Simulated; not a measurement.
# Pt3S4As2, a composed functional: a self-consistent calculation at fixed positions

Program: an electronic-structure code (development build), plane waves with its own PAW datasets. The cell is a known structure type with other elements put in, then strained and with its atoms displaced. It was generated, and needn't be a real material.

## Input

Lengths are in Å, energies in eV and positions fractional. Keys for the starting density, mixing and convergence are left out.

```yaml
crystal:
  lattice:
    - [-4.715072, -0.090243, 2.78465]
    - [5.002918, 0.163145, 3.273853]
    - [0.302582, 6.198095, 3.10683]
  atoms:
    - { symbol: Pt, position: [0.990828, 0.98192, 0.004144] }
    - { symbol: S, position: [0.707773, 0.064914, 0.245146] }
    - { symbol: S, position: [0.260086, 0.947004, 0.769501] }
    - { symbol: S, position: [0.953868, 0.268713, 0.762085] }
    - { symbol: S, position: [0.045242, 0.713993, 0.244595] }
    - { symbol: Pt, position: [0.986915, 0.488529, 0.010025] }
    - { symbol: Pt, position: [0.491832, 0.012135, 0.983556] }
    - { symbol: As, position: [0.698823, 0.677466, 0.660551] }
    - { symbol: As, position: [0.349183, 0.330717, 0.320079] }
kpoints:
  mp_grid: { grid: [4, 4, 3], shift: [0.0, 0.0, 0.5] }
magnetization:
  spin_polarized: false
scf:
  occupations: { method: fermi_dirac, width: 0.1018 }
  lower_state_search: "off"
hamiltonian:
  pseudopotentials: { kind: paw }
  xc: { exchange: r2scan, correlation: pbesol }
basis:
  ecutwfc: 500
```

## Result

- Free energy: -51019.8313 eV per cell, -5668.8701 eV per atom (its zero depends on the PAW datasets)
- Energy extrapolated to zero smearing: -51019.7262 eV per cell
- Valence electrons: 108
- k-points at the start of the run: 26
- Spin: not polarised

Electrons near each atom are the smooth valence density's integral over a sphere (radii in Å: Pt 1.40, S 1.32, As 1.40). The spheres may overlap, only waves up to 11 Å⁻¹ are summed, and the values aren't ionic charges.

| Atom | Electrons |
|---|---|
| Pt 1 | 17.92 |
| S 2 | 5.73 |
| S 3 | 6.04 |
| S 4 | 5.86 |
| S 5 | 5.87 |
| Pt 6 | 17.35 |
| Pt 7 | 17.65 |
| As 8 | 13.46 |
| As 9 | 13.44 |

Long-wave Fourier components of the smooth valence density, as its integral over the cell times exp(-iG·r), in electrons:

| h k l | d, Å | Re | Im |
|---|---|---|---|
| 0 0 1 | 6.154 | 35.6 | -0.59 |
| 0 1 1 | 4.998 | 6.74 | 1.53 |
| 1 -1 0 | 4.837 | 2.08 | -6.33 |
| 0 1 0 | 4.832 | 9.44 | -0.60 |
| 1 0 0 | 4.575 | 9.78 | 2.80 |
| 1 0 1 | 4.549 | 6.76 | 0.23 |
| 1 -1 -1 | 3.899 | -24.1 | -1.00 |
| 1 -1 1 | 3.714 | -23.7 | -1.62 |
| 0 1 2 | 3.333 | 28.4 | 5.76 |
| 0 1 -1 | 3.187 | 28.6 | -4.19 |
| 1 0 -1 | 3.162 | 27.6 | -1.90 |
| 1 0 2 | 3.136 | 28.2 | -3.74 |
| 0 0 2 | 3.077 | 11.6 | -0.28 |
| 1 1 1 | 3.018 | 18.9 | -2.29 |

This state isn't known to be the ground state.
